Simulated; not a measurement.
# HoTaSr2O6, PBE +U: a self-consistent calculation at fixed positions

Program: an electronic-structure code (development build), plane waves with its own PAW datasets. The cell is a known structure type with other elements put in, at an estimated volume. It was generated, and needn't be a real material.

## Input

Lengths are in Å, energies in eV and positions fractional. Keys for the starting density, mixing and convergence are left out.

```yaml
crystal:
  lattice:
    - [0.0, 4.24251397, 4.24251397]
    - [4.24251397, 0.0, 4.24251397]
    - [4.24251397, 4.24251397, 0.0]
  atoms:
    - { symbol: Ho, position: [0.0, 0.0, 0.0], spin: 4.0 }
    - { symbol: Ta, position: [0.5, 0.5, 0.5] }
    - { symbol: Sr, position: [0.25, 0.25, 0.25] }
    - { symbol: Sr, position: [0.75, 0.75, 0.75] }
    - { symbol: O, position: [0.734530754, 0.265469246, 0.265469246] }
    - { symbol: O, position: [0.265469246, 0.734530754, 0.734530754] }
    - { symbol: O, position: [0.265469246, 0.734530754, 0.265469246] }
    - { symbol: O, position: [0.734530754, 0.265469246, 0.734530754] }
    - { symbol: O, position: [0.265469246, 0.265469246, 0.734530754] }
    - { symbol: O, position: [0.734530754, 0.734530754, 0.265469246] }
kpoints:
  mp_grid: { grid: [4, 4, 4], shift: [0.0, 0.0, 0.0] }
magnetization:
  spin_polarized: true
scf:
  occupations: { method: fermi_dirac }
hamiltonian:
  pseudopotentials: { kind: paw }
  xc: pbe
  hubbard:
    sites: [{ species: Ho, l: f, u_eff: 2.37 }]
    projectors: all-electron-ortho-atomic
basis:
  ecutwfc: 420
```

## Result

- Free energy: -31760.0937 eV per cell, -3176.0094 eV per atom (its zero depends on the PAW datasets)
- Energy extrapolated to zero smearing: -31760.0937 eV per cell
- Valence electrons: 90
- k-points at the start of the run: 8
- Spin: collinear
- Total spin moment of the cell: about 4.0 μB

Electrons near each atom are the smooth valence density's integral over a sphere (radii in Å: Ho 1.40, Ta 1.40, Sr 1.40, O 0.95). The spheres may overlap, only waves up to 11 Å⁻¹ are summed, and the values aren't ionic charges. The spin moments are the program's own, from other spheres that don't overlap.

| Atom | Electrons | Spin moment, μB |
|---|---|---|
| Ho 1 | 19.05 | 3.89 |
| Ta 2 | 11.91 | 0.00 |
| Sr 3 | 7.93 | 0.00 |
| Sr 4 | 7.93 | 0.00 |
| O 5 | 5.71 | 0.01 |
| O 6 | 5.71 | 0.01 |
| O 7 | 5.71 | 0.01 |
| O 8 | 5.71 | 0.01 |
| O 9 | 5.71 | 0.01 |
| O 10 | 5.71 | 0.01 |

Eigenvalues of the Hubbard occupation matrices (spin up; spin down):

- Ho 1 4f: 1.00 1.00 1.00 1.00 1.00 1.00 1.00; 0.00 0.04 0.04 0.04 1.00 1.00 1.00

Long-wave Fourier components of the smooth valence density, as the integral over the cell of the density times exp(-iG·r), in electrons:

| h k l | d, Å | Re | Im |
|---|---|---|---|
| 0 0 1 | 4.899 | 4.44 | 0.00 |
| 0 1 0 | 4.899 | 4.44 | 0.00 |
| 1 0 0 | 4.899 | 4.44 | 0.00 |
| 1 1 1 | 4.899 | 4.44 | 0.00 |
| 0 1 1 | 4.242 | 23.1 | 0.00 |
| 1 0 1 | 4.242 | 23.1 | 0.00 |
| 1 1 0 | 4.242 | 23.1 | 0.00 |
| 0 1 -1 | 3.000 | 20.3 | 0.00 |
| 1 0 -1 | 3.000 | 20.3 | 0.00 |
| 1 1 2 | 3.000 | 20.3 | 0.00 |
| 1 2 1 | 3.000 | 20.3 | 0.00 |
| 1 -1 0 | 3.000 | 20.3 | 0.00 |
| 2 1 1 | 3.000 | 20.3 | 0.00 |
| 0 1 2 | 2.558 | 7.45 | 0.00 |

This state isn't known to be the ground state. An open f shell has many self-consistent states, and a run often ends in a higher one.
